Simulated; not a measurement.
# NiCu3, PBE: a self-consistent calculation at fixed positions

Program: an electronic-structure code (development build), plane waves with its own PAW datasets. The cell is a known structure type with other elements put in, then strained and with its atoms displaced. It was generated, and needn't be a real material.

## Input

Lengths are in Å, energies in eV and positions fractional. Keys for the starting density, mixing and convergence are left out.

```yaml
crystal:
  lattice:
    - [3.483726, -0.073868, -0.008773]
    - [-0.073868, 3.589576, -0.024327]
    - [-0.008773, -0.024327, 3.588782]
  atoms:
    - { symbol: Ni, position: [0.008615, 0.011171, 0.984676] }
    - { symbol: Cu, position: [0.003307, 0.481473, 0.494413] }
    - { symbol: Cu, position: [0.472574, 0.060825, 0.557054] }
    - { symbol: Cu, position: [0.473505, 0.487123, 0.982248] }
kpoints:
  mp_grid: { grid: [5, 5, 5], shift: [0.5, 0.5, 0.0] }
magnetization:
  spin_polarized: false
scf:
  occupations: { method: fermi_dirac }
  lower_state_search: "off"
hamiltonian:
  pseudopotentials: { kind: paw }
  xc: pbe
basis:
  ecutwfc: 420
```

## Result

- Free energy: -25714.2681 eV per cell, -6428.5670 eV per atom (its zero depends on the PAW datasets)
- Energy extrapolated to zero smearing: -25714.2304 eV per cell
- Valence electrons: 75
- k-points at the start of the run: 63
- Spin: not polarised

Electrons near each atom are the smooth valence density's integral over a sphere (radii in Å: Ni 1.38, Cu 1.40). The spheres may overlap, only waves up to 11 Å⁻¹ are summed, and the values aren't ionic charges.

| Atom | Electrons |
|---|---|
| Ni 1 | 17.95 |
| Cu 2 | 18.98 |
| Cu 3 | 19.15 |
| Cu 4 | 19.11 |

Long-wave Fourier components of the smooth valence density, as its integral over the cell times exp(-iG·r), in electrons:

| h k l | d, Å | Re | Im |
|---|---|---|---|
| 0 0 1 | 3.588 | -0.09 | 8.12 |
| 0 1 0 | 3.587 | -1.95 | -9.99 |
| 1 0 0 | 3.481 | -0.52 | -6.35 |
| 0 1 -1 | 2.554 | -1.14 | -0.26 |
| 1 -1 0 | 2.552 | 1.16 | -3.88 |
| 0 1 1 | 2.520 | 2.67 | 8.77 |
| 1 0 -1 | 2.506 | -2.86 | 4.87 |
| 1 0 1 | 2.492 | -0.66 | -5.76 |
| 1 1 0 | 2.448 | -1.08 | 3.17 |
| 1 -1 1 | 2.086 | 45.4 | 4.59 |
| 1 -1 -1 | 2.074 | 41.0 | 6.05 |
| 1 1 -1 | 2.034 | 44.5 | 1.63 |
| 1 1 1 | 2.010 | 42.0 | -0.94 |
| 0 0 2 | 1.794 | 37.5 | -1.96 |

This state isn't known to be the ground state.
